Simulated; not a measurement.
# Mo2Ir6, PBE: a self-consistent calculation at fixed positions

Program: an electronic-structure code (development build), plane waves with its own PAW datasets. The cell is a known structure type with other elements put in, at an estimated volume. It was generated, and needn't be a real material.

## Input

Lengths are in Å, energies in eV and positions fractional. Keys for the starting density, mixing and convergence are left out.

```yaml
crystal:
  lattice:
    - [2.778311, 4.812171, 0.0]
    - [-2.778311, 4.812171, 0.0]
    - [0.0, 0.0, 4.430224]
  atoms:
    - { symbol: Mo, position: [0.3333, 0.3334, 0.25] }
    - { symbol: Mo, position: [0.6666, 0.6667, 0.75] }
    - { symbol: Ir, position: [0.833, 0.833, 0.25] }
    - { symbol: Ir, position: [0.167, 0.666, 0.75] }
    - { symbol: Ir, position: [0.334, 0.833, 0.25] }
    - { symbol: Ir, position: [0.167, 0.167, 0.75] }
    - { symbol: Ir, position: [0.833, 0.334, 0.25] }
    - { symbol: Ir, position: [0.666, 0.167, 0.75] }
kpoints:
  mp_grid: { grid: [4, 4, 4], shift: [0.0, 0.0, 0.5] }
magnetization:
  spin_polarized: false
scf:
  occupations: { method: fermi_dirac }
  lower_state_search: "off"
hamiltonian:
  pseudopotentials: { kind: paw }
  xc: pbe
basis:
  ecutwfc: 420
```

## Result

- Free energy: -81526.7852 eV per cell, -10190.8482 eV per atom (its zero depends on the PAW datasets)
- Energy extrapolated to zero smearing: -81526.7116 eV per cell
- Valence electrons: 130
- k-points at the start of the run: 14
- Spin: not polarised

Electrons near each atom are the smooth valence density's integral over a sphere (radii in Å: Mo 1.40, Ir 1.40). The spheres may overlap, only waves up to 11 Å⁻¹ are summed, and the values aren't ionic charges.

| Atom | Electrons |
|---|---|
| Mo 1 | 12.80 |
| Mo 2 | 12.80 |
| Ir 3 | 16.15 |
| Ir 4 | 16.15 |
| Ir 5 | 16.15 |
| Ir 6 | 16.15 |
| Ir 7 | 16.15 |
| Ir 8 | 16.15 |

Long-wave Fourier components of the smooth valence density, as its integral over the cell times exp(-iG·r), in electrons:

| h k l | d, Å | Re | Im |
|---|---|---|---|
| 0 1 0 | 4.812 | 2.53 | 0.00 |
| 1 0 0 | 4.812 | 2.53 | 0.00 |
| 1 1 0 | 4.812 | 2.54 | 0.00 |
| 0 1 1 | 3.259 | 4.22 | 0.00 |
| 0 1 -1 | 3.259 | -4.22 | 0.00 |
| 1 0 1 | 3.259 | 4.22 | 0.00 |
| 1 0 -1 | 3.259 | -4.22 | 0.00 |
| 1 1 1 | 3.259 | -4.22 | 0.00 |
| 1 1 -1 | 3.259 | 4.22 | 0.00 |
| 1 -1 0 | 2.778 | -4.21 | 0.01 |
| 1 2 0 | 2.778 | -4.21 | 0.00 |
| 2 1 0 | 2.778 | -4.21 | 0.00 |
| 0 2 0 | 2.406 | -28.6 | 0.00 |
| 2 0 0 | 2.406 | -28.6 | 0.00 |

This state isn't known to be the ground state.
